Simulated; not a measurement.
# S20Au20, r2SCAN: a self-consistent calculation at fixed positions

Program: an electronic-structure code (development build), plane waves with its own PAW datasets. The cell is a slab in vacuum. It was generated, and needn't be a real material.

## Input

Lengths are in Å, energies in eV and positions fractional. Keys for the starting density, mixing and convergence are left out.

```yaml
crystal:
  lattice:
    - [3.669693, 0.0, 0.0]
    - [0.025488, -8.382629, 0.0]
    - [0.0, 0.0, 44.71838523]
  atoms:
    - { symbol: S, position: [0.244317, 0.335919, 0.19007842] }
    - { symbol: S, position: [0.752649, 0.500652, 0.32342617] }
    - { symbol: S, position: [0.257067, 0.65959, 0.45512231] }
    - { symbol: S, position: [0.761427, 0.819886, 0.58754392] }
    - { symbol: S, position: [0.259978, 0.984139, 0.71929068] }
    - { symbol: S, position: [0.259619, 0.826868, 0.28119503] }
    - { symbol: S, position: [0.75406, 0.984371, 0.41288763] }
    - { symbol: S, position: [0.25173, 0.148619, 0.54489989] }
    - { symbol: S, position: [0.767924, 0.309335, 0.6771146] }
    - { symbol: S, position: [0.267702, 0.471765, 0.80992158] }
    - { symbol: S, position: [0.25026, 0.769229, 0.20762885] }
    - { symbol: S, position: [0.750708, 0.935562, 0.34008775] }
    - { symbol: S, position: [0.24891, 0.099991, 0.4724845] }
    - { symbol: S, position: [0.762727, 0.260489, 0.60458467] }
    - { symbol: S, position: [0.269725, 0.420798, 0.73514512] }
    - { symbol: S, position: [0.24789, 0.390864, 0.26240057] }
    - { symbol: S, position: [0.755263, 0.550627, 0.39616566] }
    - { symbol: S, position: [0.248092, 0.717886, 0.52955958] }
    - { symbol: S, position: [0.768403, 0.880526, 0.66094938] }
    - { symbol: S, position: [0.262697, 0.038067, 0.79373061] }
    - { symbol: Au, position: [0.254405, 0.051535, 0.19712079] }
    - { symbol: Au, position: [0.750857, 0.215288, 0.33037974] }
    - { symbol: Au, position: [0.248948, 0.375607, 0.46195868] }
    - { symbol: Au, position: [0.771279, 0.538041, 0.59391322] }
    - { symbol: Au, position: [0.270975, 0.699348, 0.72703099] }
    - { symbol: Au, position: [0.249851, 0.108253, 0.27380813] }
    - { symbol: Au, position: [0.754675, 0.268833, 0.40652809] }
    - { symbol: Au, position: [0.26485, 0.428836, 0.53906513] }
    - { symbol: Au, position: [0.766934, 0.597338, 0.67075773] }
    - { symbol: Au, position: [0.268935, 0.753222, 0.80159878] }
    - { symbol: Au, position: [0.741012, 0.795649, 0.24410426] }
    - { symbol: Au, position: [0.250537, 0.958453, 0.37654629] }
    - { symbol: Au, position: [0.742984, 0.115299, 0.50877699] }
    - { symbol: Au, position: [0.278336, 0.285137, 0.64144723] }
    - { symbol: Au, position: [0.751186, 0.449839, 0.77371699] }
    - { symbol: Au, position: [0.747258, 0.364693, 0.2263647] }
    - { symbol: Au, position: [0.261167, 0.52732, 0.35846132] }
    - { symbol: Au, position: [0.749275, 0.689776, 0.49188809] }
    - { symbol: Au, position: [0.271755, 0.851218, 0.62327523] }
    - { symbol: Au, position: [0.764404, 0.014522, 0.7552129] }
kpoints:
  mp_grid: { grid: [5, 2, 1], shift: [0.0, 0.5, 0.0] }
magnetization:
  spin_polarized: false
scf:
  occupations: { method: fermi_dirac }
  lower_state_search: "off"
hamiltonian:
  pseudopotentials: { kind: paw }
  xc: r2scan
efield:
  axis: 3
  dipole_correction: true
basis:
  ecutwfc: 500
```

## Result

- Free energy: -281388.0310 eV per cell, -7034.7008 eV per atom (its zero depends on the PAW datasets)
- Energy extrapolated to zero smearing: -281387.9930 eV per cell
- Valence electrons: 500
- k-points at the start of the run: 5
- Spin: not polarised

Electrons near each atom are the smooth valence density's integral over a sphere (radii in Å: S 1.32, Au 1.40). The spheres may overlap, only waves up to 11 Å⁻¹ are summed, and the values aren't ionic charges.

| Atom | Electrons |
|---|---|
| S 1 | 5.26 |
| S 2 | 5.30 |
| S 3 | 5.25 |
| S 4 | 5.29 |
| S 5 | 5.27 |
| S 6 | 5.26 |
| S 7 | 5.27 |
| S 8 | 5.29 |
| S 9 | 5.27 |
| S 10 | 5.27 |
| S 11 | 5.26 |
| S 12 | 5.28 |
| S 13 | 5.31 |
| S 14 | 5.28 |
| S 15 | 5.24 |
| S 16 | 5.27 |
| S 17 | 5.24 |
| S 18 | 5.21 |
| S 19 | 5.23 |
| S 20 | 5.21 |
| Au 21 | 17.79 |
| Au 22 | 17.82 |
| Au 23 | 17.84 |
| Au 24 | 17.85 |
| Au 25 | 17.83 |
| Au 26 | 17.81 |
| Au 27 | 17.81 |
| Au 28 | 17.81 |
| Au 29 | 17.79 |
| Au 30 | 17.80 |
| Au 31 | 17.83 |
| Au 32 | 17.85 |
| Au 33 | 17.86 |
| Au 34 | 17.86 |
| Au 35 | 17.81 |
| Au 36 | 17.86 |
| Au 37 | 17.85 |
| Au 38 | 17.80 |
| Au 39 | 17.83 |
| Au 40 | 17.81 |

Long-wave Fourier components of the smooth valence density, as its integral over the cell times exp(-iG·r), in electrons:

| h k l | d, Å | Re | Im |
|---|---|---|---|
| 0 0 1 | 44.718 | -212 | 0.47 |
| 0 0 2 | 22.359 | -105 | -0.64 |
| 0 0 3 | 14.906 | 4.31 | -0.24 |
| 0 0 4 | 11.180 | 62.9 | 0.00 |
| 0 0 5 | 8.944 | 52.9 | 1.67 |
| 0 1 0 | 8.383 | -22.0 | -14.4 |
| 0 1 1 | 8.239 | -25.8 | -17.5 |
| 0 1 -1 | 8.239 | 80.7 | 56.6 |
| 0 1 2 | 7.849 | -6.16 | -6.21 |
| 0 1 -2 | 7.849 | -40.6 | -29.9 |
| 0 0 6 | 7.453 | -7.11 | -1.35 |
| 0 1 3 | 7.306 | 9.89 | 6.58 |
| 0 1 -3 | 7.306 | -6.94 | -4.30 |
| 0 1 4 | 6.707 | 15.9 | 12.3 |

This state isn't known to be the ground state.
